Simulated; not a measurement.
# PdAu4, r2SCAN: a self-consistent calculation at fixed positions

Program: an electronic-structure code (development build), plane waves with its own PAW datasets. The cell is a known structure type with other elements put in, at an estimated volume. It was generated, and needn't be a real material.

## Input

Lengths are in Å, energies in eV and positions fractional. Keys for the starting density, mixing and convergence are left out.

```yaml
crystal:
  lattice:
    - [-2.81420972, 2.81420972, 2.81420972]
    - [2.81420972, -2.81420972, 2.81420972]
    - [2.81420972, 2.81420972, -2.81420972]
  atoms:
    - { symbol: Pd, position: [0.0, 0.0, 0.0] }
    - { symbol: Au, position: [0.5, 0.5, 0.5] }
    - { symbol: Au, position: [0.5, 0.0, 0.0] }
    - { symbol: Au, position: [0.0, 0.0, 0.5] }
    - { symbol: Au, position: [0.0, 0.5, 0.0] }
kpoints:
  mp_grid: { grid: [5, 5, 5], shift: [0.0, 0.0, 0.0] }
magnetization:
  spin_polarized: false
scf:
  occupations: { method: fermi_dirac }
  lower_state_search: "off"
hamiltonian:
  pseudopotentials: { kind: paw }
  xc: r2scan
basis:
  ecutwfc: 500
```

## Result

- Free energy: -59636.6427 eV per cell, -11927.3285 eV per atom (its zero depends on the PAW datasets)
- Energy extrapolated to zero smearing: -59636.5982 eV per cell
- Valence electrons: 94
- k-points at the start of the run: 10
- Spin: not polarised

Electrons near each atom are the smooth valence density's integral over a sphere (radii in Å: Pd 1.40, Au 1.40). The spheres may overlap, only waves up to 11 Å⁻¹ are summed, and the values aren't ionic charges.

| Atom | Electrons |
|---|---|
| Pd 1 | 18.32 |
| Au 2 | 18.07 |
| Au 3 | 18.07 |
| Au 4 | 18.07 |
| Au 5 | 18.07 |

Long-wave Fourier components of the smooth valence density, as its integral over the cell times exp(-iG·r), in electrons:

| h k l | d, Å | Re | Im |
|---|---|---|---|
| 0 0 1 | 3.980 | 13.8 | 0.00 |
| 0 1 0 | 3.980 | 13.8 | 0.00 |
| 0 1 -1 | 3.980 | 13.8 | 0.00 |
| 1 0 0 | 3.980 | 13.8 | 0.00 |
| 1 0 -1 | 3.980 | 13.8 | 0.00 |
| 1 -1 0 | 3.980 | 13.8 | 0.00 |
| 1 1 -1 | 2.814 | -33.1 | 0.00 |
| 1 -1 1 | 2.814 | -33.1 | 0.00 |
| 1 -1 -1 | 2.814 | -33.1 | 0.00 |
| 0 1 1 | 2.298 | 8.97 | 0.00 |
| 0 1 -2 | 2.298 | 8.97 | 0.00 |
| 0 2 -1 | 2.298 | 8.97 | 0.00 |
| 1 0 1 | 2.298 | 8.97 | 0.00 |
| 1 0 -2 | 2.298 | 8.97 | 0.00 |

This state isn't known to be the ground state.
